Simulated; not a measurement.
# HfPd, r2SCAN: a self-consistent calculation at fixed positions

Program: an electronic-structure code (development build), plane waves with its own PAW datasets. The cell is a known structure type with other elements put in, at an estimated volume. It was generated, and needn't be a real material.

## Input

Lengths are in Å, energies in eV and positions fractional. Keys for the starting density, mixing and convergence are left out.

```yaml
crystal:
  lattice:
    - [3.262397, 0.0, 0.0]
    - [0.0, 3.262397, 0.0]
    - [0.0, 0.0, 3.262397]
  atoms:
    - { symbol: Hf, position: [0.5, 0.5, 0.5] }
    - { symbol: Pd, position: [0.0, 0.0, 0.0] }
kpoints:
  mp_grid: { grid: [6, 6, 6], shift: [0.0, 0.0, 0.0] }
magnetization:
  spin_polarized: false
scf:
  occupations: { method: fermi_dirac }
  lower_state_search: "off"
hamiltonian:
  pseudopotentials: { kind: paw }
  xc: r2scan
basis:
  ecutwfc: 500
```

## Result

- Free energy: -22719.9572 eV per cell, -11359.9786 eV per atom (its zero depends on the PAW datasets)
- Energy extrapolated to zero smearing: -22719.9167 eV per cell
- Valence electrons: 44
- k-points at the start of the run: 20
- Spin: not polarised

Electrons near each atom are the smooth valence density's integral over a sphere (radii in Å: Hf 1.40, Pd 1.40). The spheres may overlap, only waves up to 11 Å⁻¹ are summed, and the values aren't ionic charges.

| Atom | Electrons |
|---|---|
| Hf 1 | 24.00 |
| Pd 2 | 17.59 |

Long-wave Fourier components of the smooth valence density, as the integral over the cell of the density times exp(-iG·r), in electrons:

| h k l | d, Å | Re | Im |
|---|---|---|---|
| 0 0 1 | 3.262 | -5.86 | 0.00 |
| 0 1 0 | 3.262 | -5.86 | 0.00 |
| 1 0 0 | 3.262 | -5.86 | 0.00 |
| 0 1 1 | 2.307 | 23.0 | 0.00 |
| 0 1 -1 | 2.307 | 23.0 | 0.00 |
| 1 0 1 | 2.307 | 23.0 | 0.00 |
| 1 0 -1 | 2.307 | 23.0 | 0.00 |
| 1 1 0 | 2.307 | 23.0 | 0.00 |
| 1 -1 0 | 2.307 | 23.0 | 0.00 |
| 1 1 1 | 1.883 | -4.70 | 0.00 |
| 1 1 -1 | 1.883 | -4.70 | 0.00 |
| 1 -1 1 | 1.883 | -4.70 | 0.00 |
| 1 -1 -1 | 1.883 | -4.70 | 0.00 |
| 0 0 2 | 1.631 | 14.2 | 0.00 |

This state isn't known to be the ground state.
